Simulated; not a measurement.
# YbSe, a composed functional: a self-consistent calculation at fixed positions

Program: an electronic-structure code (development build), plane waves with its own PAW datasets. The cell is a known structure type with other elements put in, at an estimated volume. It was generated, and needn't be a real material.

## Input

Lengths are in Å, energies in eV and positions fractional. Keys for the starting density, mixing and convergence are left out.

```yaml
crystal:
  lattice:
    - [0.0, 3.011524, 3.011524]
    - [3.011524, 0.0, 3.011524]
    - [3.011524, 3.011524, 0.0]
  atoms:
    - { symbol: Yb, position: [0.0, 0.0, 0.0], spin: 1.0 }
    - { symbol: Se, position: [0.5, 0.5, 0.5] }
kpoints:
  mp_grid: { grid: [3, 3, 3], shift: [0, 0, 0] }
magnetization:
  spin_polarized: true
scf:
  occupations: { method: fermi_dirac, width: 0.044 }
hamiltonian:
  pseudopotentials: { kind: paw }
  xc:
    exchange: pbe
    correlation: pbe
    exx: { coeff: 0.151, omega: 0.219 }
basis:
  ecutwfc: 420
```

## Result

The hybrid ran on the mesh above. Its free energy and density were then corrected to a 5×5×5 mesh, by adding the change that a PBE run showed between the two meshes.

- Free energy: -19268.3111 eV per cell, -9634.1556 eV per atom (its zero depends on the PAW datasets)
- Valence electrons: 40
- k-points at the start of the run: 4
- Spin: collinear, with every site's spin moment under 0.01 μB

Electrons near each atom are the smooth valence density's integral over a sphere (radii in Å: Yb 1.40, Se 1.40). The spheres may overlap, only waves up to 11 Å⁻¹ are summed, and the values aren't ionic charges.

| Atom | Electrons |
|---|---|
| Yb 1 | 22.05 |
| Se 2 | 15.15 |

Long-wave Fourier components of the smooth valence density, as its integral over the cell times exp(-iG·r), in electrons:

| h k l | d, Å | Re | Im |
|---|---|---|---|
| 0 1 0 | 3.477 | 5.90 | 0.00 |
| 1 0 0 | 3.477 | 5.90 | 0.00 |
| 0 0 1 | 3.477 | 5.90 | 0.00 |
| 1 1 1 | 3.477 | 5.90 | 0.00 |
| 0 1 1 | 3.011 | 27.6 | 0.00 |
| 1 0 1 | 3.011 | 27.6 | 0.00 |
| 1 1 0 | 3.011 | 27.6 | 0.00 |
| 0 1 -1 | 2.130 | 21.0 | 0.00 |
| 1 0 -1 | 2.130 | 21.0 | 0.00 |
| 1 1 2 | 2.130 | 21.0 | 0.00 |
| 1 2 1 | 2.130 | 21.0 | 0.00 |
| 1 -1 0 | 2.130 | 21.0 | 0.00 |
| 2 1 1 | 2.130 | 21.0 | 0.00 |
| 0 1 2 | 1.816 | 3.81 | 0.00 |

This state isn't known to be the ground state.
